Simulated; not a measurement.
# Si4Pt4La2, a composed functional: a self-consistent calculation at fixed positions

Program: an electronic-structure code (development build), plane waves with its own PAW datasets. The cell is a crystal's, with a point defect. It was generated, and needn't be a real material.

## Input

Lengths are in Å, energies in eV and positions fractional. Keys for the starting density, mixing and convergence are left out.

```yaml
crystal:
  lattice:
    - [-2.194879, 2.149331, 4.984432]
    - [4.389381, 0.023916, -0.010597]
    - [2.242711, 6.62857, -5.042335]
  atoms:
    - { symbol: Si, position: [0.055728, 0.397941, 0.324252] }
    - { symbol: Si, position: [0.594453, 0.395397, 0.846935] }
    - { symbol: Pt, position: [0.415795, 0.625327, 0.175745] }
    - { symbol: Si, position: [0.945034, 0.641664, 0.705656] }
    - { symbol: Pt, position: [0.129127, 0.268634, 0.629164] }
    - { symbol: Pt, position: [0.637282, 0.243136, 0.127844] }
    - { symbol: Si, position: [0.429826, 0.832, 0.889456] }
    - { symbol: Pt, position: [0.882232, 0.773803, 0.361003] }
    - { symbol: La, position: [0.973433, 0.977216, 0.991382] }
    - { symbol: La, position: [0.468396, 0.001858, 0.490581] }
kpoints:
  mp_grid: { grid: [4, 5, 3], shift: [0.5, 0.5, 0.5] }
magnetization:
  spin_polarized: false
scf:
  occupations: { method: fermi_dirac }
  lower_state_search: "off"
hamiltonian:
  pseudopotentials: { kind: paw }
  xc: { exchange: r2scan, correlation: pbe }
basis:
  ecutwfc: 500
```

## Result

- Free energy: -65231.1687 eV per cell, -6523.1169 eV per atom (its zero depends on the PAW datasets)
- Energy extrapolated to zero smearing: -65231.0830 eV per cell
- Valence electrons: 110
- k-points at the start of the run: 30
- Spin: not polarised

Electrons near each atom are the smooth valence density's integral over a sphere (radii in Å: Si 1.40, Pt 1.40, La 1.40). The spheres may overlap, only waves up to 11 Å⁻¹ are summed, and the values aren't ionic charges.

| Atom | Electrons |
|---|---|
| Si 1 | 3.77 |
| Si 2 | 3.80 |
| Pt 3 | 17.26 |
| Si 4 | 3.38 |
| Pt 5 | 17.07 |
| Pt 6 | 17.32 |
| Si 7 | 3.57 |
| Pt 8 | 17.14 |
| La 9 | 8.24 |
| La 10 | 8.14 |

Long-wave Fourier components of the smooth valence density, as its integral over the cell times exp(-iG·r), in electrons:

| h k l | d, Å | Re | Im |
|---|---|---|---|
| 0 0 1 | 8.075 | -1.02 | -22.6 |
| 1 0 0 | 5.271 | -0.78 | 3.16 |
| 1 0 -1 | 4.993 | -31.7 | -6.94 |
| 0 0 2 | 4.037 | -2.92 | -18.9 |
| 1 -1 -1 | 4.025 | -2.62 | -3.99 |
| 0 1 0 | 4.011 | -0.14 | -2.34 |
| 1 0 1 | 3.998 | -2.59 | 21.4 |
| 0 1 1 | 3.861 | 12.7 | 2.15 |
| 1 -1 0 | 3.835 | 9.21 | 4.52 |
| 1 0 -2 | 3.654 | 15.3 | -13.4 |
| 1 -1 -2 | 3.408 | -20.6 | -13.1 |
| 0 1 -1 | 3.373 | -17.9 | -7.11 |
| 0 1 2 | 3.120 | -12.0 | 4.14 |
| 1 -1 1 | 3.087 | -12.1 | 2.10 |

This state isn't known to be the ground state.
